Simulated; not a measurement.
# CsF6Lu, PBE: a self-consistent calculation at fixed positions

Program: an electronic-structure code (development build), plane waves with its own PAW datasets. The cell is a known structure type with other elements put in, then strained and with its atoms displaced. It was generated, and needn't be a real material.

## Input

Lengths are in Å, energies in eV and positions fractional. Keys for the starting density, mixing and convergence are left out.

```yaml
crystal:
  lattice:
    - [5.254229, -0.028968, 0.00407]
    - [-0.532433, 5.308407, -0.078351]
    - [-0.496514, -0.637173, 5.300035]
  atoms:
    - { symbol: Cs, position: [0.501554, 0.502252, 0.505997] }
    - { symbol: F, position: [0.679487, 0.810736, 0.077249] }
    - { symbol: F, position: [0.093086, 0.678537, 0.807704] }
    - { symbol: F, position: [0.811647, 0.081866, 0.682011] }
    - { symbol: F, position: [0.319748, 0.192074, 0.916444] }
    - { symbol: F, position: [0.914832, 0.321058, 0.183036] }
    - { symbol: F, position: [0.197759, 0.915696, 0.330758] }
    - { symbol: Lu, position: [0.002211, 0.994097, 0.991905] }
kpoints:
  mp_grid: { grid: [4, 4, 4], shift: [0.5, 0.0, 0.5] }
magnetization:
  spin_polarized: false
scf:
  occupations: { method: fermi_dirac, width: 0.0622 }
  lower_state_search: "off"
hamiltonian:
  pseudopotentials: { kind: paw }
  xc: pbe
basis:
  ecutwfc: 420
```

## Result

- Free energy: -25256.5648 eV per cell, -3157.0706 eV per atom (its zero depends on the PAW datasets)
- Energy extrapolated to zero smearing: -25256.4490 eV per cell
- Valence electrons: 76
- k-points at the start of the run: 32
- Spin: not polarised

Electrons near each atom are the smooth valence density's integral over a sphere (radii in Å: Cs 1.40, F 0.96, Lu 1.40). The spheres may overlap, only waves up to 11 Å⁻¹ are summed, and the values aren't ionic charges.

| Atom | Electrons |
|---|---|
| Cs 1 | 6.68 |
| F 2 | 6.64 |
| F 3 | 6.66 |
| F 4 | 6.64 |
| F 5 | 6.64 |
| F 6 | 6.62 |
| F 7 | 6.59 |
| Lu 8 | 23.69 |

Long-wave Fourier components of the smooth valence density, as its integral over the cell times exp(-iG·r), in electrons:

| h k l | d, Å | Re | Im |
|---|---|---|---|
| 0 0 1 | 5.290 | 25.8 | 1.93 |
| 0 1 0 | 5.258 | 25.7 | 0.91 |
| 1 0 0 | 5.196 | 25.3 | -0.65 |
| 0 1 -1 | 4.008 | 20.6 | -0.83 |
| 1 -1 0 | 3.935 | 20.0 | -0.52 |
| 1 0 -1 | 3.920 | 20.3 | -0.77 |
| 1 0 1 | 3.526 | 21.2 | 1.38 |
| 0 1 1 | 3.501 | 20.3 | 1.15 |
| 1 1 0 | 3.495 | 21.0 | 0.20 |
| 1 -1 1 | 3.189 | 17.9 | 1.14 |
| 1 1 -1 | 3.159 | 18.1 | -0.81 |
| 1 -1 -1 | 3.127 | 18.5 | -1.40 |
| 1 1 1 | 2.722 | -14.0 | 1.77 |
| 0 0 2 | 2.645 | 10.2 | 1.73 |

This state isn't known to be the ground state.
